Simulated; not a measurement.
# Ti2, a composed functional: a self-consistent calculation at fixed positions

Program: an electronic-structure code (development build), plane waves with its own PAW datasets. The cell is a known structure type with other elements put in, at an estimated volume. It was generated, and needn't be a real material.

## Input

Lengths are in Å, energies in eV and positions fractional. Keys for the starting density, mixing and convergence are left out.

```yaml
crystal:
  lattice:
    - [2.746685, 0.0, 0.0]
    - [1.373342, -3.850094, 0.0]
    - [0.0, 0.0, -3.002411]
  atoms:
    - { symbol: Ti, position: [0.133, 0.734, 0.75], spin: 1.0 }
    - { symbol: Ti, position: [0.867, 0.266, 0.25], spin: -1.0 }
kpoints:
  mp_grid: { grid: [7, 5, 6], shift: [0, 0, 0] }
magnetization:
  spin_polarized: true
scf:
  occupations: { method: fermi_dirac }
hamiltonian:
  pseudopotentials: { kind: paw }
  xc:
    exchange: pbe
    correlation: pbe
    exx: [{ coeff: 0.174, omega: 0.436 }, { coeff: 0.031 }]
basis:
  ecutwfc: 420
```

## Result

- Free energy: -4997.6291 eV per cell, -2498.8146 eV per atom (its zero depends on the PAW datasets)
- Energy extrapolated to zero smearing: -4997.5996 eV per cell
- Valence electrons: 24
- k-points at the start of the run: 72
- Spin: collinear
- Total spin moment of the cell: about 0.6 μB

Electrons near each atom are the smooth valence density's integral over a sphere (radii in Å: Ti 1.40). The spheres may overlap, only waves up to 11 Å⁻¹ are summed, and the values aren't ionic charges. The spin moments are the program's own, from other spheres that don't overlap.

| Atom | Electrons | Spin moment, μB |
|---|---|---|
| Ti 1 | 11.19 | 0.23 |
| Ti 2 | 11.19 | 0.23 |

Long-wave Fourier components of the smooth valence density, as its integral over the cell times exp(-iG·r), in electrons:

| h k l | d, Å | Re | Im |
|---|---|---|---|
| 0 1 0 | 3.850 | -1.83 | 0.00 |
| 1 1 0 | 2.587 | 8.55 | 0.00 |
| 1 0 0 | 2.587 | 8.55 | 0.00 |
| 0 1 1 | 2.368 | -11.5 | 0.00 |
| 0 1 -1 | 2.368 | 11.5 | 0.00 |
| 1 0 1 | 1.960 | 6.92 | 0.00 |
| 1 0 -1 | 1.960 | -6.92 | 0.00 |
| 1 1 1 | 1.960 | -6.92 | 0.00 |
| 1 1 -1 | 1.960 | 6.92 | 0.00 |
| 0 2 0 | 1.925 | -8.88 | 0.00 |
| 1 2 0 | 1.875 | -7.10 | 0.00 |
| 1 -1 0 | 1.875 | -7.10 | 0.00 |
| 0 2 1 | 1.621 | 1.43 | 0.00 |
| 0 2 -1 | 1.621 | -1.43 | 0.00 |

This state isn't known to be the ground state.
